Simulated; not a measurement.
# O8Mn2W2, r2SCAN: a self-consistent calculation at fixed positions

Program: an electronic-structure code (development build), plane waves with its own PAW datasets. The cell matches entry 8103833 of the Crystallography Open Database, at 1.032 times its volume per atom.

## Input

Lengths are in Å, energies in eV and positions fractional. Keys for the starting density, mixing and convergence are left out.

```yaml
crystal:
  lattice:
    - [4.870813, 0.0, 0.0]
    - [0.0, 5.820723, 0.0]
    - [0.077135, 0.0, 5.021798]
  atoms:
    - { symbol: O, position: [0.2528, 0.3776, 0.108] }
    - { symbol: O, position: [0.7472, 0.3776, 0.392] }
    - { symbol: O, position: [0.7472, 0.6224, 0.892] }
    - { symbol: O, position: [0.2528, 0.6224, 0.608] }
    - { symbol: O, position: [0.21, 0.0987, 0.5568] }
    - { symbol: O, position: [0.79, 0.0987, 0.9432] }
    - { symbol: O, position: [0.79, 0.9013, 0.4432] }
    - { symbol: O, position: [0.21, 0.9013, 0.0568] }
    - { symbol: Mn, position: [0.5, 0.6804, 0.25] }
    - { symbol: Mn, position: [0.5, 0.3196, 0.75] }
    - { symbol: W, position: [0.0, 0.1815, 0.25] }
    - { symbol: W, position: [0.0, 0.8185, 0.75] }
kpoints:
  mp_grid: { grid: [4, 3, 4], shift: [0.5, 0.5, 0.0] }
magnetization:
  spin_polarized: false
scf:
  occupations: { method: fermi_dirac }
  lower_state_search: "off"
hamiltonian:
  pseudopotentials: { kind: paw }
  xc: r2scan
basis:
  ecutwfc: 500
```

## Result

- Free energy: -33150.4283 eV per cell, -2762.5357 eV per atom (its zero depends on the PAW datasets)
- Energy extrapolated to zero smearing: -33150.2107 eV per cell
- Valence electrons: 106
- k-points at the start of the run: 16
- Spin: not polarised

Electrons near each atom are the smooth valence density's integral over a sphere (radii in Å: O 0.95, Mn 1.40, W 1.40). The spheres may overlap, only waves up to 11 Å⁻¹ are summed, and the values aren't ionic charges.

| Atom | Electrons |
|---|---|
| O 1 | 5.76 |
| O 2 | 5.76 |
| O 3 | 5.76 |
| O 4 | 5.76 |
| O 5 | 5.77 |
| O 6 | 5.77 |
| O 7 | 5.77 |
| O 8 | 5.77 |
| Mn 9 | 14.09 |
| Mn 10 | 14.09 |
| W 11 | 13.38 |
| W 12 | 13.38 |

Long-wave Fourier components of the smooth valence density, as its integral over the cell times exp(-iG·r), in electrons:

| h k l | d, Å | Re | Im |
|---|---|---|---|
| 0 1 0 | 5.821 | 0.33 | 0.00 |
| 1 0 0 | 4.870 | 0.35 | 0.00 |
| 0 1 1 | 3.802 | 0.31 | 0.00 |
| 0 1 -1 | 3.802 | -0.31 | 0.00 |
| 1 1 0 | 3.735 | 21.2 | 0.00 |
| 1 -1 0 | 3.735 | 21.2 | 0.00 |
| 1 1 1 | 3.014 | -30.8 | 0.00 |
| 1 -1 1 | 3.014 | 30.8 | 0.00 |
| 1 1 -1 | 2.980 | 30.1 | 0.00 |
| 1 -1 -1 | 2.980 | -30.1 | 0.00 |
| 0 2 0 | 2.910 | -15.8 | 0.00 |
| 0 2 1 | 2.518 | -7.84 | 0.00 |
| 0 2 -1 | 2.518 | 7.84 | 0.00 |
| 0 0 2 | 2.511 | -14.7 | 0.00 |

This state isn't known to be the ground state.
